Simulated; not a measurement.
# Yb2P2, r2SCAN +U: a self-consistent calculation at fixed positions

Program: an electronic-structure code (development build), plane waves with its own PAW datasets. The cell matches entry 1539819 of the Crystallography Open Database, at 1.040 times its volume per atom.

## Input

Lengths are in Å, energies in eV and positions fractional. Keys for the starting density, mixing and convergence are left out.

```yaml
crystal:
  lattice:
    - [2.81226058, 2.81226058, 5.62452116]
    - [5.62452116, 2.81226058, 2.81226058]
    - [2.81226058, 5.62452116, 2.81226058]
  atoms:
    - { symbol: Yb, position: [0.25, 0.25, 0.25], spin: 1.0 }
    - { symbol: Yb, position: [0.75, 0.75, 0.75], spin: 1.0 }
    - { symbol: P, position: [0.0, 0.0, 0.0] }
    - { symbol: P, position: [0.5, 0.5, 0.5] }
kpoints:
  mp_grid: { grid: [5, 5, 5], shift: [0.5, 0.5, 0.5] }
magnetization:
  spin_polarized: true
scf:
  occupations: { method: fermi_dirac }
hamiltonian:
  pseudopotentials: { kind: paw }
  xc: r2scan
  hubbard:
    projectors: all-electron-ortho-atomic
    sites: [{ species: Yb, l: f, u_eff: 5.83 }]
basis:
  ecutwfc: 500
```

## Result

- Free energy: -29134.7978 eV per cell, -7283.6994 eV per atom (its zero depends on the PAW datasets)
- Energy extrapolated to zero smearing: -29134.7849 eV per cell
- Valence electrons: 58
- k-points at the start of the run: 63 (the crystal's symmetry wasn't imposed)
- Spin: collinear
- Total spin moment of the cell: about 1.9 μB

Electrons near each atom are the smooth valence density's integral over a sphere (radii in Å: Yb 1.40, P 1.39). The spheres may overlap, only waves up to 11 Å⁻¹ are summed, and the values aren't ionic charges. The spin moments are the program's own, from other spheres that don't overlap.

| Atom | Electrons | Spin moment, μB |
|---|---|---|
| Yb 1 | 21.84 | 0.97 |
| Yb 2 | 21.84 | 0.97 |
| P 3 | 4.69 | -0.01 |
| P 4 | 4.69 | -0.01 |

Long-wave Fourier components of the smooth valence density, as its integral over the cell times exp(-iG·r), in electrons:

| h k l | d, Å | Re | Im |
|---|---|---|---|
| 0 1 1 | 3.247 | -29.5 | 0.00 |
| 1 0 1 | 3.247 | -29.5 | 0.00 |
| 1 1 0 | 3.247 | -29.6 | 0.00 |
| 2 2 2 | 3.247 | -29.6 | 0.00 |
| 1 1 2 | 2.812 | 34.3 | 0.00 |
| 1 2 1 | 2.812 | 34.3 | 0.00 |
| 2 1 1 | 2.812 | 34.3 | 0.00 |
| 0 1 -1 | 1.989 | 23.8 | 0.00 |
| 1 0 -1 | 1.989 | 23.8 | 0.00 |
| 1 -1 0 | 1.989 | 23.8 | 0.00 |
| 2 3 3 | 1.989 | 23.8 | 0.00 |
| 3 2 3 | 1.989 | 23.8 | 0.00 |
| 3 3 2 | 1.989 | 23.8 | 0.00 |
| 1 -1 1 | 1.716 | 0.00 | -0.03 |

This state isn't known to be the ground state.
